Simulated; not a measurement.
# Os4Se8, a composed functional: a self-consistent calculation at fixed positions

Program: an electronic-structure code (development build), plane waves with its own PAW datasets. The cell is a slab in vacuum. It was generated, and needn't be a real material.

## Input

Lengths are in Å, energies in eV and positions fractional. Keys for the starting density, mixing and convergence are left out.

```yaml
crystal:
  lattice:
    - [5.994502, 0.0, 0.0]
    - [-0.095112, -6.01098, 0.0]
    - [0.0, 0.0, 21.37212326]
  atoms:
    - { symbol: Os, position: [0.996967, 0.941969, 0.5621844] }
    - { symbol: Os, position: [0.492682, 0.073608, 0.45175028] }
    - { symbol: Os, position: [0.983592, 0.507677, 0.42918396] }
    - { symbol: Os, position: [0.503995, 0.512651, 0.55442377] }
    - { symbol: Se, position: [0.389614, 0.359158, 0.39771435] }
    - { symbol: Se, position: [0.843736, 0.622565, 0.59673102] }
    - { symbol: Se, position: [0.651993, 0.14625, 0.53609554] }
    - { symbol: Se, position: [0.113754, 0.881932, 0.449122] }
    - { symbol: Se, position: [0.626129, 0.642355, 0.45368383] }
    - { symbol: Se, position: [0.145064, 0.42041, 0.52897836] }
    - { symbol: Se, position: [0.376365, 0.87275, 0.60228566] }
    - { symbol: Se, position: [0.890601, 0.149012, 0.39963667] }
kpoints:
  mp_grid: { grid: [3, 3, 1], shift: [0.5, 0.0, 0.0] }
magnetization:
  spin_polarized: false
scf:
  occupations: { method: fermi_dirac, width: 0.0176 }
  lower_state_search: "off"
hamiltonian:
  pseudopotentials: { kind: paw }
  xc: { exchange: r2scan, correlation: pbesol }
efield:
  axis: 3
  dipole_correction: true
basis:
  ecutwfc: 500
```

## Result

- Free energy: -89507.5193 eV per cell, -7458.9599 eV per atom (its zero depends on the PAW datasets)
- Energy extrapolated to zero smearing: -89507.5192 eV per cell
- Valence electrons: 192
- k-points at the start of the run: 5
- Spin: not polarised

Electrons near each atom are the smooth valence density's integral over a sphere (radii in Å: Os 1.40, Se 1.40). The spheres may overlap, only waves up to 11 Å⁻¹ are summed, and the values aren't ionic charges.

| Atom | Electrons |
|---|---|
| Os 1 | 14.97 |
| Os 2 | 15.45 |
| Os 3 | 15.14 |
| Os 4 | 15.23 |
| Se 5 | 15.45 |
| Se 6 | 15.48 |
| Se 7 | 15.81 |
| Se 8 | 15.37 |
| Se 9 | 15.36 |
| Se 10 | 15.38 |
| Se 11 | 15.13 |
| Se 12 | 15.31 |

Long-wave Fourier components of the smooth valence density, as the integral over the cell of the density times exp(-iG·r), in electrons:

| h k l | d, Å | Re | Im |
|---|---|---|---|
| 0 0 1 | 21.372 | -171 | -3.57 |
| 0 0 2 | 10.686 | 117 | 5.78 |
| 0 0 3 | 7.124 | -48.5 | -5.87 |
| 0 1 0 | 6.011 | -5.44 | 0.73 |
| 1 0 0 | 5.994 | -1.06 | 4.32 |
| 0 1 1 | 5.787 | -14.0 | 1.44 |
| 0 1 -1 | 5.787 | 23.9 | -2.53 |
| 1 0 1 | 5.771 | 0.09 | -7.42 |
| 1 0 -1 | 5.771 | 2.59 | -0.65 |
| 0 0 4 | 5.343 | -12.0 | 3.96 |
| 0 1 2 | 5.239 | 24.0 | -2.59 |
| 0 1 -2 | 5.239 | -31.4 | 2.32 |
| 1 0 2 | 5.228 | 0.04 | 8.45 |
| 1 0 -2 | 5.228 | -4.49 | -2.14 |

This state isn't known to be the ground state.
